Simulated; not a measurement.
# Si4N6Na2, PBE: a self-consistent calculation at fixed positions

Program: an electronic-structure code (development build), plane waves with its own PAW datasets. The cell is strained, with displaced atoms. It was generated, and needn't be a real material.

## Input

Lengths are in Å, energies in eV and positions fractional. Keys for the starting density, mixing and convergence are left out.

```yaml
crystal:
  lattice:
    - [4.836283, 2.826692, 0.026874]
    - [4.754177, -2.685401, -0.038004]
    - [0.005734, -0.057521, -4.934872]
  atoms:
    - { symbol: Si, position: [0.016247, 0.324049, 0.999789] }
    - { symbol: Si, position: [0.985235, 0.671711, 0.509878] }
    - { symbol: Si, position: [0.68294, 0.990619, 0.000697] }
    - { symbol: Si, position: [0.328081, 0.021951, 0.510581] }
    - { symbol: "N", position: [0.071379, 0.367779, 0.623267] }
    - { symbol: "N", position: [0.92263, 0.634776, 0.128088] }
    - { symbol: "N", position: [0.631276, 0.904808, 0.611897] }
    - { symbol: "N", position: [0.369843, 0.073582, 0.126086] }
    - { symbol: "N", position: [0.199771, 0.798984, 0.525131] }
    - { symbol: "N", position: [0.81426, 0.184819, 0.029274] }
    - { symbol: Na, position: [0.354417, 0.657523, 0.029847] }
    - { symbol: Na, position: [0.665535, 0.345243, 0.510523] }
kpoints:
  mp_grid: { grid: [4, 4, 4], shift: [0.0, 0.5, 0.5] }
magnetization:
  spin_polarized: false
scf:
  occupations: { method: fermi_dirac }
  lower_state_search: "off"
hamiltonian:
  pseudopotentials: { kind: paw }
  xc: pbe
basis:
  ecutwfc: 420
```

## Result

- Free energy: -7829.4477 eV per cell, -652.4540 eV per atom (its zero depends on the PAW datasets)
- Energy extrapolated to zero smearing: -7829.4477 eV per cell
- Valence electrons: 64
- k-points at the start of the run: 32
- Spin: not polarised

Electrons near each atom are the smooth valence density's integral over a sphere (radii in Å: Si 1.40, N 1.02, Na 1.40). The spheres may overlap, only waves up to 11 Å⁻¹ are summed, and the values aren't ionic charges.

| Atom | Electrons |
|---|---|
| Si 1 | 5.56 |
| Si 2 | 5.81 |
| Si 3 | 5.59 |
| Si 4 | 5.79 |
| N 5 | 5.35 |
| N 6 | 5.26 |
| N 7 | 5.30 |
| N 8 | 5.19 |
| N 9 | 5.20 |
| N 10 | 5.32 |
| Na 11 | 8.42 |
| Na 12 | 8.42 |

Long-wave Fourier components of the smooth valence density, as the integral over the cell of the density times exp(-iG·r), in electrons:

| h k l | d, Å | Re | Im |
|---|---|---|---|
| 0 0 1 | 4.934 | -0.49 | -1.18 |
| 1 0 0 | 4.839 | -1.07 | 0.59 |
| 1 1 0 | 4.794 | 2.90 | -1.52 |
| 0 1 0 | 4.717 | -1.36 | 0.66 |
| 1 0 -1 | 3.488 | 1.28 | -4.47 |
| 0 1 1 | 3.447 | 2.30 | 3.41 |
| 1 1 1 | 3.443 | 0.89 | -0.42 |
| 1 1 -1 | 3.433 | 0.03 | 1.14 |
| 1 0 1 | 3.422 | -1.73 | -3.19 |
| 0 1 -1 | 3.373 | -1.00 | 3.46 |
| 2 1 0 | 2.801 | -10.2 | 0.99 |
| 1 -1 0 | 2.755 | -14.3 | 0.87 |
| 1 2 0 | 2.729 | -10.1 | -0.05 |
| 0 0 2 | 2.467 | 19.8 | -17.1 |

This state isn't known to be the ground state.
